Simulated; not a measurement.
# Pd4Zr2, PBE with spin-orbit coupling: a self-consistent calculation at fixed positions

Program: an electronic-structure code (development build), plane waves with its own PAW datasets. The cell is a known structure type with other elements put in, at an estimated volume. It was generated, and needn't be a real material.

## Input

Lengths are in Å, energies in eV and positions fractional. Keys for the starting density, mixing and convergence are left out.

```yaml
crystal:
  lattice:
    - [0.0, 3.58213714, 3.58213714]
    - [3.58213714, 0.0, 3.58213714]
    - [3.58213714, 3.58213714, 0.0]
  atoms:
    - { symbol: Pd, position: [0.625, 0.625, 0.625], spin: 1, spin_axis: [0.70711, 0.70711, 0.0] }
    - { symbol: Pd, position: [0.125, 0.625, 0.625], spin: 1, spin_axis: [0.70711, 0.70711, 0.0] }
    - { symbol: Pd, position: [0.625, 0.625, 0.125], spin: 1, spin_axis: [0.70711, 0.70711, 0.0] }
    - { symbol: Pd, position: [0.625, 0.125, 0.625], spin: 1, spin_axis: [0.70711, 0.70711, 0.0] }
    - { symbol: Zr, position: [0.0, 0.0, 0.0] }
    - { symbol: Zr, position: [0.25, 0.25, 0.25] }
kpoints:
  mp_grid: { grid: [4, 4, 4], shift: [0.0, 0.0, 0.0] }
magnetization:
  noncollinear: true
  spin_orbit: true
scf:
  occupations: { method: fermi_dirac }
hamiltonian:
  pseudopotentials: { kind: paw_fr }
  xc: pbe
basis:
  ecutwfc: 420
```

## Result

- Free energy: -36271.0689 eV per cell, -6045.1781 eV per atom (its zero depends on the PAW datasets)
- Energy extrapolated to zero smearing: -36270.9723 eV per cell
- Valence electrons: 96
- k-points at the start of the run: 18
- Spin: spinor wavefunctions, with every site's spin moment under 0.01 μB

Electrons near each atom are the smooth valence density's integral over a sphere (radii in Å: Pd 1.40, Zr 1.40). The spheres may overlap, only waves up to 11 Å⁻¹ are summed, and the values aren't ionic charges.

| Atom | Electrons |
|---|---|
| Pd 1 | 17.81 |
| Pd 2 | 17.81 |
| Pd 3 | 17.81 |
| Pd 4 | 17.81 |
| Zr 5 | 10.10 |
| Zr 6 | 10.10 |

Long-wave Fourier components of the smooth valence density, as the integral over the cell of the density times exp(-iG·r), in electrons:

| h k l | d, Å | Re | Im |
|---|---|---|---|
| 0 0 1 | 4.136 | -12.0 | 12.0 |
| 0 1 0 | 4.136 | -12.0 | 12.0 |
| 1 0 0 | 4.136 | -12.0 | 12.0 |
| 1 1 1 | 4.136 | -12.0 | -12.0 |
| 0 1 -1 | 2.533 | 9.36 | 0.00 |
| 1 0 -1 | 2.533 | 9.36 | 0.00 |
| 1 1 2 | 2.533 | 9.36 | 0.00 |
| 1 -1 0 | 2.533 | 9.36 | 0.00 |
| 1 2 1 | 2.533 | 9.36 | 0.00 |
| 2 1 1 | 2.533 | 9.36 | 0.00 |
| 0 1 2 | 2.160 | 15.3 | 15.3 |
| 0 2 1 | 2.160 | 15.3 | 15.3 |
| 1 0 2 | 2.160 | 15.3 | 15.3 |
| 1 1 -1 | 2.160 | 15.3 | -15.3 |

This state isn't known to be the ground state.
